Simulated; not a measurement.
# FeAg7Se4, r2SCAN: a self-consistent calculation at fixed positions

Program: an electronic-structure code (development build), plane waves with its own PAW datasets. The cell is a crystal's, with a point defect. It was generated, and needn't be a real material.

## Input

Lengths are in Å, energies in eV and positions fractional. Keys for the starting density, mixing and convergence are left out.

```yaml
crystal:
  lattice:
    - [4.388097, -0.014312, -0.144399]
    - [-0.023337, 6.769046, 0.062304]
    - [-0.258899, 0.068508, 7.870435]
  atoms:
    - { symbol: Fe, position: [0.803597, 0.107314, 0.441875] }
    - { symbol: Ag, position: [0.653419, 0.866089, 0.909624] }
    - { symbol: Ag, position: [0.423331, 0.405471, 0.574031] }
    - { symbol: Ag, position: [0.171384, 0.601941, 0.075923] }
    - { symbol: Ag, position: [0.503281, 0.785709, 0.384048] }
    - { symbol: Ag, position: [0.009859, 0.204852, 0.842189] }
    - { symbol: Ag, position: [0.014856, 0.742092, 0.673397] }
    - { symbol: Ag, position: [0.561733, 0.232435, 0.14493] }
    - { symbol: Se, position: [0.054363, 0.969381, 0.170146] }
    - { symbol: Se, position: [0.385814, 0.994083, 0.647461] }
    - { symbol: Se, position: [0.700335, 0.530509, 0.87621] }
    - { symbol: Se, position: [0.899304, 0.457728, 0.336565] }
kpoints:
  mp_grid: { grid: [4, 3, 3], shift: [0.5, 0.0, 0.5] }
magnetization:
  spin_polarized: false
scf:
  occupations: { method: fermi_dirac }
  lower_state_search: "off"
hamiltonian:
  pseudopotentials: { kind: paw }
  xc: r2scan
basis:
  ecutwfc: 500
```

## Result

- Free energy: -79622.7002 eV per cell, -6635.2250 eV per atom (its zero depends on the PAW datasets)
- Energy extrapolated to zero smearing: -79622.5957 eV per cell
- Valence electrons: 213
- k-points at the start of the run: 18
- Spin: not polarised

Electrons near each atom are the smooth valence density's integral over a sphere (radii in Å: Fe 1.40, Ag 1.40, Se 1.40). The spheres may overlap, only waves up to 11 Å⁻¹ are summed, and the values aren't ionic charges.

| Atom | Electrons |
|---|---|
| Fe 1 | 15.38 |
| Ag 2 | 18.33 |
| Ag 3 | 17.96 |
| Ag 4 | 18.11 |
| Ag 5 | 18.05 |
| Ag 6 | 17.99 |
| Ag 7 | 18.18 |
| Ag 8 | 18.04 |
| Se 9 | 15.03 |
| Se 10 | 15.27 |
| Se 11 | 15.32 |
| Se 12 | 15.06 |

Long-wave Fourier components of the smooth valence density, as its integral over the cell times exp(-iG·r), in electrons:

| h k l | d, Å | Re | Im |
|---|---|---|---|
| 0 0 1 | 7.857 | 1.01 | 5.18 |
| 0 1 0 | 6.768 | 5.06 | 6.95 |
| 0 1 1 | 5.173 | -11.6 | 4.20 |
| 0 1 -1 | 5.084 | 3.80 | -0.04 |
| 1 0 0 | 4.381 | -0.61 | 15.7 |
| 1 0 -1 | 3.938 | 11.7 | 2.82 |
| 0 0 2 | 3.928 | 0.94 | 1.01 |
| 1 0 1 | 3.724 | 16.2 | 5.52 |
| 1 -1 0 | 3.688 | -11.0 | 2.07 |
| 1 1 0 | 3.668 | 6.64 | 3.56 |
| 1 -1 -1 | 3.425 | -0.44 | -22.1 |
| 0 1 2 | 3.424 | -11.9 | -2.79 |
| 0 2 0 | 3.384 | 2.82 | 2.36 |
| 1 1 -1 | 3.383 | -11.5 | 17.7 |

This state isn't known to be the ground state.
